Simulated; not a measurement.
# O8Ti2Fe2, PBE +U: a self-consistent calculation at fixed positions

Program: an electronic-structure code (development build), plane waves with its own PAW datasets. The cell is a known structure type with other elements put in, at an estimated volume. It was generated, and needn't be a real material.

## Input

Lengths are in Å, energies in eV and positions fractional. Keys for the starting density, mixing and convergence are left out.

```yaml
crystal:
  lattice:
    - [0.0, 4.85089387, 0.0]
    - [4.85089387, 0.0, 0.0]
    - [2.42544744, 2.42544744, -5.24966205]
  atoms:
    - { symbol: O, position: [0.235, 0.345, 0.81] }
    - { symbol: O, position: [0.095, 0.205, 0.31] }
    - { symbol: O, position: [0.955, 0.845, 0.81] }
    - { symbol: O, position: [0.595, 0.485, 0.31] }
    - { symbol: O, position: [0.515, 0.905, 0.69] }
    - { symbol: O, position: [0.655, 0.045, 0.19] }
    - { symbol: O, position: [0.795, 0.405, 0.69] }
    - { symbol: O, position: [0.155, 0.765, 0.19] }
    - { symbol: Ti, position: [0.5, 0.5, 0.0] }
    - { symbol: Ti, position: [0.25, 0.75, 0.5] }
    - { symbol: Fe, position: [0.0, 0.0, 0.0] }
    - { symbol: Fe, position: [0.75, 0.25, 0.5] }
kpoints:
  mp_grid: { grid: [4, 4, 4], shift: [0.0, 0.0, 0.5] }
magnetization:
  spin_polarized: true
scf:
  occupations: { method: gaussian, width: 0.0263 }
hamiltonian:
  pseudopotentials: { kind: paw }
  xc: pbe
  hubbard:
    projectors: all-electron-ortho-atomic
    sites:
      - { species: Fe, l: d, u_eff: 3.65 }
      - { species: Ti, l: d, u_eff: 6.06 }
basis:
  ecutwfc: 420
```

## Result

- Free energy: -18484.7100 eV per cell, -1540.3925 eV per atom (its zero depends on the PAW datasets)
- Energy extrapolated to zero smearing: -18484.7089 eV per cell
- Valence electrons: 104
- k-points at the start of the run: 32 (the crystal's symmetry wasn't imposed)
- Spin: collinear
- Total spin moment of the cell: about 8.0 μB

Electrons near each atom are the smooth valence density's integral over a sphere (radii in Å: O 0.95, Ti 1.40, Fe 1.40). The spheres may overlap, only waves up to 11 Å⁻¹ are summed, and the values aren't ionic charges. The spin moments are the program's own, from other spheres that don't overlap.

| Atom | Electrons | Spin moment, μB |
|---|---|---|
| O 1 | 5.71 | -0.04 |
| O 2 | 5.71 | -0.04 |
| O 3 | 5.71 | -0.04 |
| O 4 | 5.71 | -0.04 |
| O 5 | 5.71 | -0.04 |
| O 6 | 5.71 | -0.04 |
| O 7 | 5.71 | -0.04 |
| O 8 | 5.71 | -0.04 |
| Ti 9 | 10.71 | 0.85 |
| Ti 10 | 10.71 | 0.85 |
| Fe 11 | 17.96 | 2.55 |
| Fe 12 | 17.96 | 2.55 |

Long-wave Fourier components of the smooth valence density, as its integral over the cell times exp(-iG·r), in electrons:

| h k l | d, Å | Re | Im |
|---|---|---|---|
| 0 1 1 | 4.404 | 5.99 | 5.99 |
| 1 0 1 | 4.404 | 5.99 | -5.99 |
| 0 1 0 | 4.404 | 5.99 | -5.99 |
| 1 0 0 | 4.404 | 5.99 | 5.99 |
| 1 1 2 | 2.872 | 35.4 | 0.00 |
| 1 -1 1 | 2.872 | 35.4 | 0.00 |
| 1 -1 -1 | 2.872 | 35.4 | 0.00 |
| 1 1 0 | 2.872 | 35.4 | 0.00 |
| 0 1 2 | 2.838 | 8.08 | -8.08 |
| 1 0 2 | 2.838 | 8.08 | 8.08 |
| 0 1 -1 | 2.838 | 8.08 | 8.08 |
| 1 0 -1 | 2.838 | 8.08 | -8.08 |
| 0 0 2 | 2.625 | 9.95 | 0.00 |
| 0 2 1 | 2.425 | 13.4 | 0.00 |

This state isn't known to be the ground state.
